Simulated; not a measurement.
# SeNa2, LDA: a self-consistent calculation at fixed positions

Program: an electronic-structure code (development build), plane waves with its own PAW datasets. The cell matches entry 1538738 of the Crystallography Open Database, at 0.974 times its volume per atom.

## Input

Lengths are in Å, energies in eV and positions fractional. Keys for the starting density, mixing and convergence are left out.

```yaml
crystal:
  lattice:
    - [0.0, 3.381092, 3.381092]
    - [3.381092, 0.0, 3.381092]
    - [3.381092, 3.381092, 0.0]
  atoms:
    - { symbol: Se, position: [0.0, 0.0, 0.0] }
    - { symbol: Na, position: [0.25, 0.25, 0.25] }
    - { symbol: Na, position: [0.75, 0.75, 0.75] }
kpoints:
  mp_grid: { grid: [5, 5, 5], shift: [0.0, 0.0, 0.0] }
magnetization:
  spin_polarized: false
scf:
  occupations: { method: fermi_dirac }
  lower_state_search: "off"
hamiltonian:
  pseudopotentials: { kind: paw }
  xc: lda
basis:
  ecutwfc: 420
```

## Result

- Free energy: -8319.6849 eV per cell, -2773.2283 eV per atom (its zero depends on the PAW datasets)
- Energy extrapolated to zero smearing: -8319.6849 eV per cell
- Valence electrons: 34
- k-points at the start of the run: 10
- Spin: not polarised

Electrons near each atom are the smooth valence density's integral over a sphere (radii in Å: Se 1.40, Na 1.40). The spheres may overlap, only waves up to 11 Å⁻¹ are summed, and the values aren't ionic charges.

| Atom | Electrons |
|---|---|
| Se 1 | 15.08 |
| Na 2 | 8.28 |
| Na 3 | 8.28 |

Long-wave Fourier components of the smooth valence density, as its integral over the cell times exp(-iG·r), in electrons:

| h k l | d, Å | Re | Im |
|---|---|---|---|
| 0 0 1 | 3.904 | 12.7 | 0.00 |
| 0 1 0 | 3.904 | 12.7 | 0.00 |
| 1 0 0 | 3.904 | 12.7 | 0.00 |
| 1 1 1 | 3.904 | 12.7 | 0.00 |
| 0 1 1 | 3.381 | -2.13 | 0.00 |
| 1 0 1 | 3.381 | -2.13 | 0.00 |
| 1 1 0 | 3.381 | -2.13 | 0.00 |
| 1 2 1 | 2.391 | 21.1 | 0.00 |
| 2 1 1 | 2.391 | 21.1 | 0.00 |
| 0 1 -1 | 2.391 | 21.1 | 0.00 |
| 1 0 -1 | 2.391 | 21.1 | 0.00 |
| 1 1 2 | 2.391 | 21.1 | 0.00 |
| 1 -1 0 | 2.391 | 21.1 | 0.00 |
| 0 1 2 | 2.039 | 7.85 | 0.00 |

This state isn't known to be the ground state.
